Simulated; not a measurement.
# Sm3Pd3Hg3, PBE: a self-consistent calculation at fixed positions

Program: an electronic-structure code (development build), plane waves with its own PAW datasets. The cell matches entry 1527555 of the Crystallography Open Database, at 0.999 times its volume per atom.

## Input

Lengths are in Å, energies in eV and positions fractional. Keys for the starting density, mixing and convergence are left out.

```yaml
crystal:
  lattice:
    - [3.835204, 6.642766, 0.0]
    - [-3.835204, 6.642766, 0.0]
    - [0.0, 0.0, 3.834704]
  atoms:
    - { symbol: Sm, position: [0.6, 0.4, 0.5] }
    - { symbol: Sm, position: [0.4, 0.0, 0.5] }
    - { symbol: Sm, position: [0.0, 0.6, 0.5] }
    - { symbol: Pd, position: [0.0, 0.0, 0.5] }
    - { symbol: Pd, position: [0.3333, 0.3334, 0.0] }
    - { symbol: Pd, position: [0.6667, 0.6666, 0.0] }
    - { symbol: Hg, position: [0.26, 0.74, 0.0] }
    - { symbol: Hg, position: [0.74, 0.0, 0.0] }
    - { symbol: Hg, position: [0.0, 0.26, 0.0] }
kpoints:
  mp_grid: { grid: [3, 3, 5], shift: [0.0, 0.0, 0.5] }
magnetization:
  spin_polarized: false
scf:
  occupations: { method: fermi_dirac }
  lower_state_search: "off"
hamiltonian:
  pseudopotentials: { kind: paw }
  xc: pbe
basis:
  ecutwfc: 420
```

## Result

- Free energy: -87085.0808 eV per cell, -9676.1201 eV per atom (its zero depends on the PAW datasets)
- Energy extrapolated to zero smearing: -87083.8549 eV per cell
- Valence electrons: 162
- k-points at the start of the run: 12
- Spin: not polarised

Electrons near each atom are the smooth valence density's integral over a sphere (radii in Å: Sm 1.40, Pd 1.40, Hg 1.40). The spheres may overlap, only waves up to 11 Å⁻¹ are summed, and the values aren't ionic charges.

| Atom | Electrons |
|---|---|
| Sm 1 | 13.72 |
| Sm 2 | 13.72 |
| Sm 3 | 13.72 |
| Pd 4 | 17.39 |
| Pd 5 | 17.35 |
| Pd 6 | 17.35 |
| Hg 7 | 18.72 |
| Hg 8 | 18.72 |
| Hg 9 | 18.72 |

Long-wave Fourier components of the smooth valence density, as its integral over the cell times exp(-iG·r), in electrons:

| h k l | d, Å | Re | Im |
|---|---|---|---|
| 0 1 0 | 6.643 | 7.23 | 0.00 |
| 1 0 0 | 6.643 | 7.25 | 0.00 |
| 1 1 0 | 6.643 | 7.25 | 0.00 |
| 1 2 0 | 3.835 | 10.7 | 8.90 |
| 1 -1 0 | 3.835 | 10.7 | 8.90 |
| 2 1 0 | 3.835 | 10.7 | -8.90 |
| 0 0 1 | 3.835 | 26.3 | 0.00 |
| 0 2 0 | 3.321 | 2.09 | 0.00 |
| 2 0 0 | 3.321 | 2.06 | 0.00 |
| 2 2 0 | 3.321 | 2.06 | 0.00 |
| 0 1 1 | 3.321 | -7.52 | 0.00 |
| 0 1 -1 | 3.321 | -7.52 | 0.00 |
| 1 0 1 | 3.321 | -7.51 | 0.00 |
| 1 0 -1 | 3.321 | -7.51 | 0.00 |

This state isn't known to be the ground state.
